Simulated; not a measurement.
# Pt4Gd2Sn2, PBE +U: a self-consistent calculation at fixed positions

Program: an electronic-structure code (development build), plane waves with its own PAW datasets. The cell matches entry 1523646 of the Crystallography Open Database, at 0.972 times its volume per atom.

## Input

Lengths are in Å, energies in eV and positions fractional. Keys for the starting density, mixing and convergence are left out.

```yaml
crystal:
  lattice:
    - [4.48788072, 0.0, 0.0]
    - [-2.24394036, 3.88661762, 0.0]
    - [0.0, 0.0, 8.97873289]
  atoms:
    - { symbol: Pt, position: [0.3333, 0.6667, 0.586] }
    - { symbol: Pt, position: [0.6666, 0.3333, 0.086] }
    - { symbol: Pt, position: [0.3333, 0.6667, 0.914] }
    - { symbol: Pt, position: [0.6667, 0.3334, 0.414] }
    - { symbol: Gd, position: [0.3333, 0.6667, 0.25] }
    - { symbol: Gd, position: [0.6666, 0.3333, 0.75] }
    - { symbol: Sn, position: [0.0, 0.0, 0.0] }
    - { symbol: Sn, position: [0.0, 0.0, 0.5] }
kpoints:
  mp_grid: { grid: [5, 5, 2], shift: [0.0, 0.0, 0.5] }
magnetization:
  spin_polarized: true
scf:
  occupations: { method: fermi_dirac }
hamiltonian:
  pseudopotentials: { kind: paw }
  xc: pbe
  hubbard:
    projectors: all-electron-ortho-atomic
    sites: [{ species: Gd, l: f, u_eff: 4.81 }]
basis:
  ecutwfc: 420
```

## Result

- Free energy: -80812.0745 eV per cell, -10101.5093 eV per atom (its zero depends on the PAW datasets)
- Energy extrapolated to zero smearing: -80812.0258 eV per cell
- Valence electrons: 136
- k-points at the start of the run: 25
- Spin: collinear
- Total spin moment of the cell: about 14.2 μB

Electrons near each atom are the smooth valence density's integral over a sphere (radii in Å: Pt 1.40, Gd 1.40, Sn 1.40). The spheres may overlap, only waves up to 11 Å⁻¹ are summed, and the values aren't ionic charges. The spin moments are the program's own, from other spheres that don't overlap.

| Atom | Electrons | Spin moment, μB |
|---|---|---|
| Pt 1 | 17.12 | -0.03 |
| Pt 2 | 17.12 | -0.03 |
| Pt 3 | 17.12 | -0.03 |
| Pt 4 | 17.12 | -0.03 |
| Gd 5 | 15.78 | 7.04 |
| Gd 6 | 15.78 | 7.04 |
| Sn 7 | 12.50 | -0.01 |
| Sn 8 | 12.50 | -0.01 |

Long-wave Fourier components of the smooth valence density, as its integral over the cell times exp(-iG·r), in electrons:

| h k l | d, Å | Re | Im |
|---|---|---|---|
| 0 0 2 | 4.489 | 20.8 | 0.00 |
| 1 0 0 | 3.887 | -19.4 | -0.01 |
| 1 -1 0 | 3.887 | -19.4 | -0.01 |
| 0 1 0 | 3.887 | -19.4 | 0.00 |
| 1 0 1 | 3.567 | 1.75 | -0.01 |
| 1 0 -1 | 3.567 | -1.76 | 0.00 |
| 1 -1 1 | 3.567 | -1.76 | 0.00 |
| 1 -1 -1 | 3.567 | 1.76 | 0.00 |
| 0 1 1 | 3.567 | -1.75 | 0.00 |
| 0 1 -1 | 3.567 | 1.76 | -0.01 |
| 1 0 2 | 2.938 | 16.2 | 0.01 |
| 1 0 -2 | 2.938 | 16.2 | 0.00 |
| 1 -1 2 | 2.938 | 16.2 | 0.00 |
| 1 -1 -2 | 2.938 | 16.2 | 0.00 |

This state isn't known to be the ground state.
